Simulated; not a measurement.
# O8Be2V2, r2SCAN: a self-consistent calculation at fixed positions

Program: an electronic-structure code (development build), plane waves with its own PAW datasets. The cell is a known structure type with other elements put in, at an estimated volume. It was generated, and needn't be a real material.

## Input

Lengths are in Å, energies in eV and positions fractional. Keys for the starting density, mixing and convergence are left out.

```yaml
crystal:
  lattice:
    - [4.50128758, 0.0, 0.0]
    - [0.0, 5.53854132, 0.0]
    - [-0.00084157, 0.0, 4.80463509]
  atoms:
    - { symbol: O, position: [0.26, 0.38, 0.3] }
    - { symbol: O, position: [0.74, 0.38, 0.2] }
    - { symbol: O, position: [0.74, 0.62, 0.7] }
    - { symbol: O, position: [0.26, 0.62, 0.8] }
    - { symbol: O, position: [0.22, 0.11, 0.96] }
    - { symbol: O, position: [0.78, 0.11, 0.54] }
    - { symbol: O, position: [0.78, 0.89, 0.04] }
    - { symbol: O, position: [0.22, 0.89, 0.46] }
    - { symbol: Be, position: [0.0, 0.18, 0.25] }
    - { symbol: Be, position: [0.0, 0.82, 0.75] }
    - { symbol: V, position: [0.5, 0.653, 0.25] }
    - { symbol: V, position: [0.5, 0.347, 0.75] }
kpoints:
  mp_grid: { grid: [4, 3, 4], shift: [0.5, 0.0, 0.5] }
magnetization:
  spin_polarized: false
scf:
  occupations: { method: fermi_dirac }
  lower_state_search: "off"
hamiltonian:
  pseudopotentials: { kind: paw }
  xc: r2scan
total_charge: 2
basis:
  ecutwfc: 500
```

## Result

- Free energy: -10575.6045 eV per cell, -881.3004 eV per atom (its zero depends on the PAW datasets)
- Energy extrapolated to zero smearing: -10575.4421 eV per cell
- Valence electrons: 76
- k-points at the start of the run: 16
- Spin: not polarised

Electrons near each atom are the smooth valence density's integral over a sphere (radii in Å: O 0.95, Be 1.31, V 1.40). The spheres may overlap, only waves up to 11 Å⁻¹ are summed, and the values aren't ionic charges.

| Atom | Electrons |
|---|---|
| O 1 | 5.53 |
| O 2 | 5.53 |
| O 3 | 5.53 |
| O 4 | 5.53 |
| O 5 | 5.41 |
| O 6 | 5.41 |
| O 7 | 5.41 |
| O 8 | 5.41 |
| Be 9 | 3.70 |
| Be 10 | 3.70 |
| V 11 | 12.23 |
| V 12 | 12.23 |

Long-wave Fourier components of the smooth valence density, as its integral over the cell times exp(-iG·r), in electrons:

| h k l | d, Å | Re | Im |
|---|---|---|---|
| 0 1 0 | 5.538 | -10.4 | 0.00 |
| 1 0 0 | 4.501 | -15.4 | 0.00 |
| 0 1 1 | 3.629 | 4.00 | 0.00 |
| 0 1 -1 | 3.629 | -4.00 | 0.00 |
| 1 1 0 | 3.493 | 14.2 | 0.00 |
| 1 -1 0 | 3.493 | 14.2 | 0.00 |
| 1 1 -1 | 2.825 | 5.31 | 0.00 |
| 1 -1 -1 | 2.825 | -5.31 | 0.00 |
| 1 1 1 | 2.825 | -18.8 | 0.00 |
| 1 -1 1 | 2.825 | 18.8 | 0.00 |
| 0 2 0 | 2.769 | -1.37 | 0.00 |
| 0 0 2 | 2.402 | -13.1 | 0.00 |
| 0 2 1 | 2.399 | 4.44 | 0.00 |
| 0 2 -1 | 2.399 | -4.44 | 0.00 |

This state isn't known to be the ground state.
